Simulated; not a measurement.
# O3PbTi, a composed functional: a self-consistent calculation at fixed positions

Program: an electronic-structure code (development build), plane waves with its own PAW datasets. The cell is strained, with displaced atoms. It was generated, and needn't be a real material.

## Input

Lengths are in Å, energies in eV and positions fractional. Keys for the starting density, mixing and convergence are left out.

```yaml
crystal:
  lattice:
    - [4.03977865, -0.03193764, -0.02294905]
    - [-0.03193764, 3.93685108, -0.01310885]
    - [-0.0243064, -0.01388418, 4.26733994]
  atoms:
    - { symbol: O, position: [0.5015115, 0.0059099, 0.62500335] }
    - { symbol: O, position: [0.0036203, 0.49940799, 0.6081555] }
    - { symbol: O, position: [0.52448654, 0.50160329, 0.16152601] }
    - { symbol: Pb, position: [0.00830355, 0.99004618, 0.97387745] }
    - { symbol: Ti, position: [0.49734294, 0.4866223, 0.51996748], spin: 1.0 }
kpoints:
  mp_grid: { grid: [3, 3, 3], shift: [0, 0, 0] }
magnetization:
  spin_polarized: true
scf:
  occupations: { method: fermi_dirac }
hamiltonian:
  pseudopotentials: { kind: paw }
  xc: { exchange: pbesol, correlation: pbesol, exx: { coeff: 0.34 } }
basis:
  ecutwfc: 420
```

## Result

The hybrid ran on the mesh above. Its free energy and density were then corrected to a 5×5×4 mesh, by adding the change that a PBEsol run showed between the two meshes.

- Free energy: -15989.9241 eV per cell, -3197.9848 eV per atom (its zero depends on the PAW datasets)
- Valence electrons: 44
- k-points at the start of the run: 14
- Spin: collinear, with every site's spin moment under 0.01 μB

Electrons near each atom are the smooth valence density's integral over a sphere (radii in Å: O 0.95, Pb 1.40, Ti 1.40). The spheres may overlap, only waves up to 11 Å⁻¹ are summed, and the values aren't ionic charges.

| Atom | Electrons |
|---|---|
| O 1 | 5.73 |
| O 2 | 5.71 |
| O 3 | 5.95 |
| Pb 4 | 11.77 |
| Ti 5 | 12.67 |

Long-wave Fourier components of the smooth valence density, as the integral over the cell of the density times exp(-iG·r), in electrons:

| h k l | d, Å | Re | Im |
|---|---|---|---|
| 0 0 1 | 4.267 | -4.28 | 5.26 |
| 1 0 0 | 4.039 | -4.25 | 0.09 |
| 0 1 0 | 3.936 | -4.29 | -0.31 |
| 1 0 -1 | 2.950 | 10.9 | -3.55 |
| 1 0 1 | 2.917 | 12.2 | 3.80 |
| 0 1 -1 | 2.903 | 11.8 | -3.23 |
| 0 1 1 | 2.884 | 12.1 | 5.53 |
| 1 -1 0 | 2.842 | 9.35 | -1.90 |
| 1 1 0 | 2.797 | 9.22 | 0.34 |
| 1 -1 -1 | 2.369 | 7.58 | 6.05 |
| 1 -1 1 | 2.362 | 6.97 | -7.09 |
| 1 1 -1 | 2.353 | 8.04 | 5.50 |
| 1 1 1 | 2.326 | 6.36 | -7.45 |
| 0 0 2 | 2.134 | 8.67 | -9.27 |

This state isn't known to be the ground state. A hybrid can settle in a wrong state on a partly filled d or f shell, so these values are doubtful.
